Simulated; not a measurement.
# Cd2Ge2Li4S8, r2SCAN: a self-consistent calculation at fixed positions

Program: an electronic-structure code (development build), plane waves with its own PAW datasets. The cell is strained, with displaced atoms. It was generated, and needn't be a real material.

## Input

Lengths are in Å, energies in eV and positions fractional. Keys for the starting density, mixing and convergence are left out.

```yaml
crystal:
  lattice:
    - [7.59874, -0.043424, 0.095597]
    - [-0.038443, 7.150193, -0.135464]
    - [0.078688, -0.125952, 6.579403]
  atoms:
    - { symbol: Cd, position: [0.993322, 0.877893, 0.404205] }
    - { symbol: Cd, position: [0.530851, 0.13143, 0.854827] }
    - { symbol: Ge, position: [0.474653, 0.821896, 0.371096] }
    - { symbol: Ge, position: [0.004591, 0.188679, 0.868057] }
    - { symbol: Li, position: [0.744759, 0.62305, 0.865334] }
    - { symbol: Li, position: [0.746995, 0.316155, 0.363454] }
    - { symbol: Li, position: [0.225896, 0.700502, 0.92829] }
    - { symbol: Li, position: [0.261164, 0.322754, 0.395551] }
    - { symbol: S, position: [0.000149, 0.890966, 0.794207] }
    - { symbol: S, position: [0.507409, 0.155121, 0.288258] }
    - { symbol: S, position: [0.757784, 0.677949, 0.239936] }
    - { symbol: S, position: [0.780893, 0.369917, 0.742257] }
    - { symbol: S, position: [0.253565, 0.667387, 0.256347] }
    - { symbol: S, position: [0.232332, 0.328881, 0.744707] }
    - { symbol: S, position: [0.495513, 0.800392, 0.752801] }
    - { symbol: S, position: [0.998659, 0.178972, 0.188746] }
kpoints:
  mp_grid: { grid: [3, 3, 3], shift: [0.0, 0.5, 0.0] }
magnetization:
  spin_polarized: false
scf:
  occupations: { method: fermi_dirac }
  lower_state_search: "off"
hamiltonian:
  pseudopotentials: { kind: paw }
  xc: r2scan
basis:
  ecutwfc: 500
```

## Result

- Free energy: -33222.3890 eV per cell, -2076.3993 eV per atom (its zero depends on the PAW datasets)
- Energy extrapolated to zero smearing: -33222.3889 eV per cell
- Valence electrons: 128
- k-points at the start of the run: 14
- Spin: not polarised

Electrons near each atom are the smooth valence density's integral over a sphere (radii in Å: Cd 1.40, Ge 1.40, Li 1.40, S 1.32). The spheres may overlap, only waves up to 11 Å⁻¹ are summed, and the values aren't ionic charges.

| Atom | Electrons |
|---|---|
| Cd 1 | 18.68 |
| Cd 2 | 18.59 |
| Ge 3 | 12.85 |
| Ge 4 | 13.52 |
| Li 5 | 3.23 |
| Li 6 | 2.91 |
| Li 7 | 2.91 |
| Li 8 | 2.85 |
| S 9 | 5.43 |
| S 10 | 5.29 |
| S 11 | 5.25 |
| S 12 | 5.40 |
| S 13 | 5.44 |
| S 14 | 5.42 |
| S 15 | 5.30 |
| S 16 | 5.50 |

Long-wave Fourier components of the smooth valence density, as the integral over the cell of the density times exp(-iG·r), in electrons:

| h k l | d, Å | Re | Im |
|---|---|---|---|
| 1 0 0 | 7.597 | 2.35 | 2.08 |
| 0 1 0 | 7.146 | 31.1 | -1.53 |
| 0 0 1 | 6.574 | -1.78 | 4.12 |
| 1 -1 0 | 5.232 | -2.34 | 0.05 |
| 1 1 0 | 5.178 | 4.24 | 0.58 |
| 1 0 1 | 5.032 | -6.99 | -1.51 |
| 0 1 -1 | 4.932 | -30.2 | -26.1 |
| 1 0 -1 | 4.913 | -0.70 | 6.72 |
| 0 1 1 | 4.750 | 24.9 | -23.9 |
| 1 -1 1 | 4.186 | -8.67 | -2.14 |
| 1 1 -1 | 4.090 | -6.67 | 4.16 |
| 1 1 1 | 4.046 | -6.59 | -10.2 |
| 1 -1 -1 | 4.008 | -9.06 | 10.3 |
| 2 0 0 | 3.798 | 42.0 | -1.28 |

This state isn't known to be the ground state.
